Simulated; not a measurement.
# TaC, PBE: a self-consistent calculation at fixed positions

Program: an electronic-structure code (development build), plane waves with its own PAW datasets. The cell matches entry 1010654 of the Crystallography Open Database, at 1.011 times its volume per atom.

## Input

Lengths are in Å, energies in eV and positions fractional. Keys for the starting density, mixing and convergence are left out.

```yaml
crystal:
  lattice:
    - [0.0, 2.23121, 2.23121]
    - [2.23121, 0.0, 2.23121]
    - [2.23121, 2.23121, 0.0]
  atoms:
    - { symbol: Ta, position: [0.0, 0.0, 0.0] }
    - { symbol: C, position: [0.5, 0.5, 0.5] }
kpoints:
  mp_grid: { grid: [7, 7, 7], shift: [0.0, 0.0, 0.0] }
magnetization:
  spin_polarized: false
scf:
  occupations: { method: fermi_dirac, width: 0.0455 }
  lower_state_search: "off"
hamiltonian:
  pseudopotentials: { kind: paw }
  xc: pbe
basis:
  ecutwfc: 420
```

## Result

- Free energy: -10184.3902 eV per cell, -5092.1951 eV per atom (its zero depends on the PAW datasets)
- Energy extrapolated to zero smearing: -10184.3880 eV per cell
- Valence electrons: 17
- k-points at the start of the run: 20
- Spin: not polarised

Electrons near each atom are the smooth valence density's integral over a sphere (radii in Å: Ta 1.40, C 1.06). The spheres may overlap, only waves up to 11 Å⁻¹ are summed, and the values aren't ionic charges.

| Atom | Electrons |
|---|---|
| Ta 1 | 11.57 |
| C 2 | 4.08 |

Long-wave Fourier components of the smooth valence density, as its integral over the cell times exp(-iG·r), in electrons:

| h k l | d, Å | Re | Im |
|---|---|---|---|
| 0 0 1 | 2.576 | 3.35 | 0.00 |
| 0 1 0 | 2.576 | 3.35 | 0.00 |
| 1 0 0 | 2.576 | 3.35 | 0.00 |
| 1 1 1 | 2.576 | 3.35 | 0.00 |
| 0 1 1 | 2.231 | 5.82 | 0.00 |
| 1 0 1 | 2.231 | 5.82 | 0.00 |
| 1 1 0 | 2.231 | 5.82 | 0.00 |
| 0 1 -1 | 1.578 | 2.42 | 0.00 |
| 1 0 -1 | 1.578 | 2.42 | 0.00 |
| 1 1 2 | 1.578 | 2.42 | 0.00 |
| 1 2 1 | 1.578 | 2.42 | 0.00 |
| 1 -1 0 | 1.578 | 2.42 | 0.00 |
| 2 1 1 | 1.578 | 2.42 | 0.00 |
| 0 1 2 | 1.345 | 0.76 | 0.00 |

This state isn't known to be the ground state.
